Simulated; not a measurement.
# Ba2Ti2O6, r2SCAN: a self-consistent calculation at fixed positions

Program: an electronic-structure code (development build), plane waves with its own PAW datasets. The cell matches entry 9016152 of the Crystallography Open Database, at 0.965 times its volume per atom.

## Input

Lengths are in Å, energies in eV and positions fractional. Keys for the starting density, mixing and convergence are left out.

```yaml
crystal:
  lattice:
    - [3.95637958, 0.0, 0.0]
    - [0.01125397, 3.95635982, 0.0]
    - [0.02250795, 0.02244866, 7.91269988]
  atoms:
    - { symbol: Ba, position: [0.0, 0.0, 0.0] }
    - { symbol: Ba, position: [0.0, 0.0, 0.5] }
    - { symbol: Ti, position: [0.4845, 0.4845, 0.24225] }
    - { symbol: Ti, position: [0.4845, 0.4845, 0.74225] }
    - { symbol: O, position: [0.5086, 0.5086, 0.00875] }
    - { symbol: O, position: [0.5086, 0.5086, 0.50875] }
    - { symbol: O, position: [0.0175, 0.5086, 0.2543] }
    - { symbol: O, position: [0.0175, 0.5086, 0.7543] }
    - { symbol: O, position: [0.5086, 0.0175, 0.2543] }
    - { symbol: O, position: [0.5086, 0.0175, 0.7543] }
kpoints:
  mp_grid: { grid: [5, 5, 3], shift: [0.5, 0.5, 0.0] }
magnetization:
  spin_polarized: false
scf:
  occupations: { method: fermi_dirac, width: 0.0239 }
hamiltonian:
  pseudopotentials: { kind: paw }
  xc: r2scan
basis:
  ecutwfc: 500
```

## Result

- Free energy: -20367.5097 eV per cell, -2036.7510 eV per atom (its zero depends on the PAW datasets)
- Energy extrapolated to zero smearing: -20367.5097 eV per cell
- Valence electrons: 80
- k-points at the start of the run: 24
- Spin: not polarised

Electrons near each atom are the smooth valence density's integral over a sphere (radii in Å: Ba 1.40, Ti 1.40, O 0.95). The spheres may overlap, only waves up to 11 Å⁻¹ are summed, and the values aren't ionic charges.

| Atom | Electrons |
|---|---|
| Ba 1 | 7.46 |
| Ba 2 | 7.46 |
| Ti 3 | 12.10 |
| Ti 4 | 12.10 |
| O 5 | 5.78 |
| O 6 | 5.78 |
| O 7 | 5.78 |
| O 8 | 5.78 |
| O 9 | 5.78 |
| O 10 | 5.78 |

Long-wave Fourier components of the smooth valence density, as its integral over the cell times exp(-iG·r), in electrons:

| h k l | d, Å | Re | Im |
|---|---|---|---|
| 0 0 2 | 3.956 | -17.0 | -1.73 |
| 0 1 0 | 3.956 | -17.0 | -1.73 |
| 1 0 0 | 3.956 | -17.0 | -1.73 |
| 0 1 2 | 2.801 | 10.8 | 4.62 |
| 1 0 2 | 2.801 | 10.8 | 4.62 |
| 1 1 0 | 2.801 | 10.8 | 4.62 |
| 0 1 -2 | 2.794 | 10.8 | 0.00 |
| 1 0 -2 | 2.794 | 10.8 | 0.00 |
| 1 -1 0 | 2.794 | 10.8 | 0.00 |
| 1 1 2 | 2.291 | 14.0 | -8.07 |
| 1 -1 2 | 2.282 | 13.9 | -2.70 |
| 1 -1 -2 | 2.282 | 13.9 | 2.70 |
| 1 1 -2 | 2.282 | 13.9 | -2.70 |
| 0 0 4 | 1.978 | 28.8 | -0.86 |

This state isn't known to be the ground state.
